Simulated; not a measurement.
# LiBeBaOsO6, PBE: a self-consistent calculation at fixed positions

Program: an electronic-structure code (development build), plane waves with its own PAW datasets. The cell is a crystal's, with a point defect. It was generated, and needn't be a real material.

## Input

Lengths are in Å, energies in eV and positions fractional. Keys for the starting density, mixing and convergence are left out.

```yaml
crystal:
  lattice:
    - [0.006139, 3.675812, 3.688177]
    - [3.693266, 0.002486, 3.69183]
    - [3.689426, 3.675624, 0.006327]
  atoms:
    - { symbol: Li, position: [0.499353, 0.506549, 0.495416] }
    - { symbol: Be, position: [0.253571, 0.248385, 0.248341] }
    - { symbol: Ba, position: [0.746816, 0.754269, 0.751348] }
    - { symbol: Os, position: [0.001191, 0.997255, 0.000668] }
    - { symbol: O, position: [0.762067, 0.233387, 0.226322] }
    - { symbol: O, position: [0.228448, 0.763793, 0.236438] }
    - { symbol: O, position: [0.231885, 0.767959, 0.767799] }
    - { symbol: O, position: [0.757809, 0.23519, 0.769822] }
    - { symbol: O, position: [0.230052, 0.250763, 0.76163] }
    - { symbol: O, position: [0.766909, 0.7616, 0.237023] }
kpoints:
  mp_grid: { grid: [4, 4, 4], shift: [0.5, 0.0, 0.5] }
magnetization:
  spin_polarized: false
scf:
  occupations: { method: fermi_dirac }
  lower_state_search: "off"
hamiltonian:
  pseudopotentials: { kind: paw }
  xc: pbe
total_charge: 1
basis:
  ecutwfc: 420
```

## Result

- Free energy: -21041.5149 eV per cell, -2104.1515 eV per atom (its zero depends on the PAW datasets)
- Energy extrapolated to zero smearing: -21041.5143 eV per cell
- Valence electrons: 66
- k-points at the start of the run: 32
- Spin: not polarised

Electrons near each atom are the smooth valence density's integral over a sphere (radii in Å: Li 1.40, Be 1.31, Ba 1.40, Os 1.40, O 0.95). The spheres may overlap, only waves up to 11 Å⁻¹ are summed, and the values aren't ionic charges.

| Atom | Electrons |
|---|---|
| Li 1 | 4.22 |
| Be 2 | 0.69 |
| Ba 3 | 7.56 |
| Os 4 | 18.53 |
| O 5 | 5.89 |
| O 6 | 5.89 |
| O 7 | 5.89 |
| O 8 | 5.84 |
| O 9 | 5.80 |
| O 10 | 5.86 |

Long-wave Fourier components of the smooth valence density, as its integral over the cell times exp(-iG·r), in electrons:

| h k l | d, Å | Re | Im |
|---|---|---|---|
| 1 1 1 | 4.259 | 12.4 | -4.92 |
| 0 1 0 | 4.255 | 11.7 | 5.30 |
| 1 0 0 | 4.249 | 12.1 | 5.05 |
| 0 0 1 | 4.249 | 12.4 | 4.97 |
| 0 1 1 | 3.688 | 17.5 | -0.38 |
| 1 1 0 | 3.687 | 17.3 | 0.97 |
| 1 0 1 | 3.675 | 17.4 | 0.18 |
| 1 2 1 | 2.611 | 4.13 | 0.50 |
| 1 0 -1 | 2.604 | 4.10 | 0.46 |
| 1 1 2 | 2.604 | 4.27 | -0.65 |
| 2 1 1 | 2.603 | 4.06 | -0.03 |
| 1 -1 0 | 2.602 | 4.04 | -0.11 |
| 0 1 -1 | 2.602 | 3.97 | -0.04 |
| 1 2 2 | 2.225 | 2.96 | 1.63 |

This state isn't known to be the ground state.
